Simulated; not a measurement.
# Cs4Sn2As4, r2SCAN: a self-consistent calculation at fixed positions

Program: an electronic-structure code (development build), plane waves with its own PAW datasets. The cell is strained, with displaced atoms. It was generated, and needn't be a real material.

## Input

Lengths are in Å, energies in eV and positions fractional. Keys for the starting density, mixing and convergence are left out.

```yaml
crystal:
  lattice:
    - [-0.170082, 0.079362, 6.621941]
    - [7.153052, -3.846715, 3.08757]
    - [7.314026, 3.829453, -3.446105]
  atoms:
    - { symbol: Cs, position: [0.352472, 0.011989, 0.689656] }
    - { symbol: Cs, position: [0.658624, 0.000292, 0.320252] }
    - { symbol: Cs, position: [0.187781, 0.700761, 0.003995] }
    - { symbol: Cs, position: [0.854832, 0.278999, 0.996218] }
    - { symbol: Sn, position: [0.274171, 0.458269, 0.528196] }
    - { symbol: Sn, position: [0.773971, 0.500318, 0.504238] }
    - { symbol: As, position: [0.300222, 0.787535, 0.408104] }
    - { symbol: As, position: [0.651971, 0.230631, 0.56945] }
    - { symbol: As, position: [0.222801, 0.42218, 0.785416] }
    - { symbol: As, position: [0.780009, 0.594331, 0.214866] }
kpoints:
  mp_grid: { grid: [4, 3, 3], shift: [0.5, 0.5, 0.5] }
magnetization:
  spin_polarized: false
scf:
  occupations: { method: cold, width: 0.0142 }
  lower_state_search: "off"
hamiltonian:
  pseudopotentials: { kind: paw }
  xc: r2scan
basis:
  ecutwfc: 500
```

## Result

- Free energy: -54283.4517 eV per cell, -5428.3452 eV per atom (its zero depends on the PAW datasets)
- Energy extrapolated to zero smearing: -54283.4517 eV per cell
- Valence electrons: 124
- k-points at the start of the run: 18
- Spin: not polarised

Electrons near each atom are the smooth valence density's integral over a sphere (radii in Å: Cs 1.40, Sn 1.40, As 1.40). The spheres may overlap, only waves up to 11 Å⁻¹ are summed, and the values aren't ionic charges.

| Atom | Electrons |
|---|---|
| Cs 1 | 6.70 |
| Cs 2 | 6.70 |
| Cs 3 | 6.70 |
| Cs 4 | 6.70 |
| Sn 5 | 12.46 |
| Sn 6 | 12.32 |
| As 7 | 13.99 |
| As 8 | 14.22 |
| As 9 | 14.22 |
| As 10 | 14.14 |

Long-wave Fourier components of the smooth valence density, as its integral over the cell times exp(-iG·r), in electrons:

| h k l | d, Å | Re | Im |
|---|---|---|---|
| 0 1 1 | 7.226 | 34.4 | 0.47 |
| 0 1 0 | 6.837 | -32.4 | -2.88 |
| 0 0 1 | 6.829 | -34.1 | 0.87 |
| 1 0 -1 | 6.133 | -4.45 | 1.21 |
| 1 1 0 | 5.903 | 2.19 | 3.04 |
| 1 0 0 | 5.091 | -7.85 | -2.34 |
| 1 1 -1 | 4.975 | 11.6 | -1.08 |
| 1 -1 -1 | 4.242 | 25.3 | 5.23 |
| 1 0 -2 | 4.171 | -20.4 | -0.44 |
| 0 2 1 | 4.095 | -25.2 | -3.02 |
| 0 1 2 | 4.089 | -22.2 | -0.72 |
| 1 1 1 | 4.086 | -27.2 | -4.17 |
| 1 2 0 | 4.029 | 31.4 | -0.55 |
| 1 -1 -2 | 3.991 | -4.21 | 1.96 |

This state isn't known to be the ground state.
